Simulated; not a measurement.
# TlBiS2, a composed functional: a self-consistent calculation at fixed positions

Program: an electronic-structure code (development build), plane waves with its own PAW datasets. The cell is strained, with displaced atoms. It was generated, and needn't be a real material.

## Input

Lengths are in Å, energies in eV and positions fractional. Keys for the starting density, mixing and convergence are left out.

```yaml
crystal:
  lattice:
    - [2.073022, 3.433885, -0.044498]
    - [-1.964143, 3.371023, -0.074402]
    - [0.01683, -2.390251, 7.036291]
  atoms:
    - { symbol: Tl, position: [0.491855, 0.50067, 0.493068] }
    - { symbol: Bi, position: [0.017082, 0.012961, 0.009709] }
    - { symbol: S, position: [0.261557, 0.271236, 0.777671] }
    - { symbol: S, position: [0.724512, 0.752794, 0.197887] }
kpoints:
  mp_grid: { grid: [5, 5, 3], shift: [0.5, 0.0, 0.0] }
magnetization:
  spin_polarized: false
scf:
  occupations: { method: fermi_dirac }
  lower_state_search: "off"
hamiltonian:
  pseudopotentials: { kind: paw }
  xc: { exchange: rpbe, correlation: lda }
basis:
  ecutwfc: 420
```

## Result

- Free energy: -25910.7384 eV per cell, -6477.6846 eV per atom (its zero depends on the PAW datasets)
- Energy extrapolated to zero smearing: -25910.7383 eV per cell
- Valence electrons: 40
- k-points at the start of the run: 38
- Spin: not polarised

Electrons near each atom are the smooth valence density's integral over a sphere (radii in Å: Tl 1.40, Bi 1.40, S 1.32). The spheres may overlap, only waves up to 11 Å⁻¹ are summed, and the values aren't ionic charges.

| Atom | Electrons |
|---|---|
| Tl 1 | 11.25 |
| Bi 2 | 12.77 |
| S 3 | 5.38 |
| S 4 | 5.49 |

Long-wave Fourier components of the smooth valence density, as its integral over the cell times exp(-iG·r), in electrons:

| h k l | d, Å | Re | Im |
|---|---|---|---|
| 0 0 1 | 6.993 | 4.20 | -1.04 |
| 0 0 2 | 3.496 | 11.1 | -1.27 |
| 1 0 0 | 3.469 | 0.20 | -1.38 |
| 1 1 -1 | 3.375 | 0.43 | -1.09 |
| 0 1 0 | 3.361 | 0.60 | -0.64 |
| 1 0 -1 | 3.341 | 10.1 | -0.14 |
| 0 1 -1 | 3.284 | 10.1 | 0.38 |
| 1 1 0 | 3.201 | 9.75 | -1.03 |
| 1 0 1 | 2.917 | 19.1 | -0.02 |
| 1 1 -2 | 2.900 | 19.1 | -1.69 |
| 0 1 1 | 2.826 | 18.5 | -0.78 |
| 1 0 -2 | 2.703 | -0.83 | 0.52 |
| 0 1 -2 | 2.693 | -0.99 | 1.29 |
| 1 1 1 | 2.597 | -1.04 | -2.26 |

This state isn't known to be the ground state.
